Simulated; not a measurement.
# La2CuSi2, PBE: a self-consistent calculation at fixed positions

Program: an electronic-structure code (development build), plane waves with its own PAW datasets. The cell is a crystal's, with a point defect. It was generated, and needn't be a real material.

## Input

Lengths are in Å, energies in eV and positions fractional. Keys for the starting density, mixing and convergence are left out.

```yaml
crystal:
  lattice:
    - [4.322031, 0.040778, 0.095049]
    - [-2.125701, 3.634763, -0.067137]
    - [0.181718, -0.043296, 8.186]
  atoms:
    - { symbol: La, position: [0.99491, 0.002397, 0.998395] }
    - { symbol: La, position: [0.975885, 0.992774, 0.502032] }
    - { symbol: Cu, position: [0.359109, 0.684484, 0.249177] }
    - { symbol: Si, position: [0.331379, 0.659742, 0.747877] }
    - { symbol: Si, position: [0.65995, 0.341567, 0.257624] }
kpoints:
  mp_grid: { grid: [5, 5, 3], shift: [0.5, 0.5, 0.0] }
magnetization:
  spin_polarized: false
scf:
  occupations: { method: fermi_dirac }
  lower_state_search: "off"
hamiltonian:
  pseudopotentials: { kind: paw }
  xc: pbe
basis:
  ecutwfc: 420
```

## Result

- Free energy: -20399.2212 eV per cell, -4079.8442 eV per atom (its zero depends on the PAW datasets)
- Energy extrapolated to zero smearing: -20399.1532 eV per cell
- Valence electrons: 49
- k-points at the start of the run: 38
- Spin: not polarised

Electrons near each atom are the smooth valence density's integral over a sphere (radii in Å: La 1.40, Cu 1.40, Si 1.40). The spheres may overlap, only waves up to 11 Å⁻¹ are summed, and the values aren't ionic charges.

| Atom | Electrons |
|---|---|
| La 1 | 8.17 |
| La 2 | 8.19 |
| Cu 3 | 18.65 |
| Si 4 | 3.07 |
| Si 5 | 3.40 |

Long-wave Fourier components of the smooth valence density, as its integral over the cell times exp(-iG·r), in electrons:

| h k l | d, Å | Re | Im |
|---|---|---|---|
| 0 0 1 | 8.180 | -0.13 | -18.0 |
| 0 0 2 | 4.090 | -8.41 | -0.05 |
| 1 0 0 | 3.750 | -1.04 | -11.3 |
| 1 -1 0 | 3.687 | 1.95 | 14.8 |
| 0 1 0 | 3.655 | 2.43 | 14.6 |
| 1 0 1 | 3.452 | -9.19 | 9.24 |
| 1 -1 1 | 3.417 | 10.9 | 6.85 |
| 1 0 -1 | 3.367 | 9.37 | -10.5 |
| 0 1 -1 | 3.351 | -11.5 | -6.36 |
| 0 1 1 | 3.323 | 11.6 | 6.01 |
| 1 -1 -1 | 3.308 | -11.0 | -7.06 |
| 1 0 2 | 2.810 | 16.6 | 11.5 |
| 1 -1 2 | 2.800 | 14.4 | -11.9 |
| 0 1 -2 | 2.740 | 12.9 | -12.6 |

This state isn't known to be the ground state.
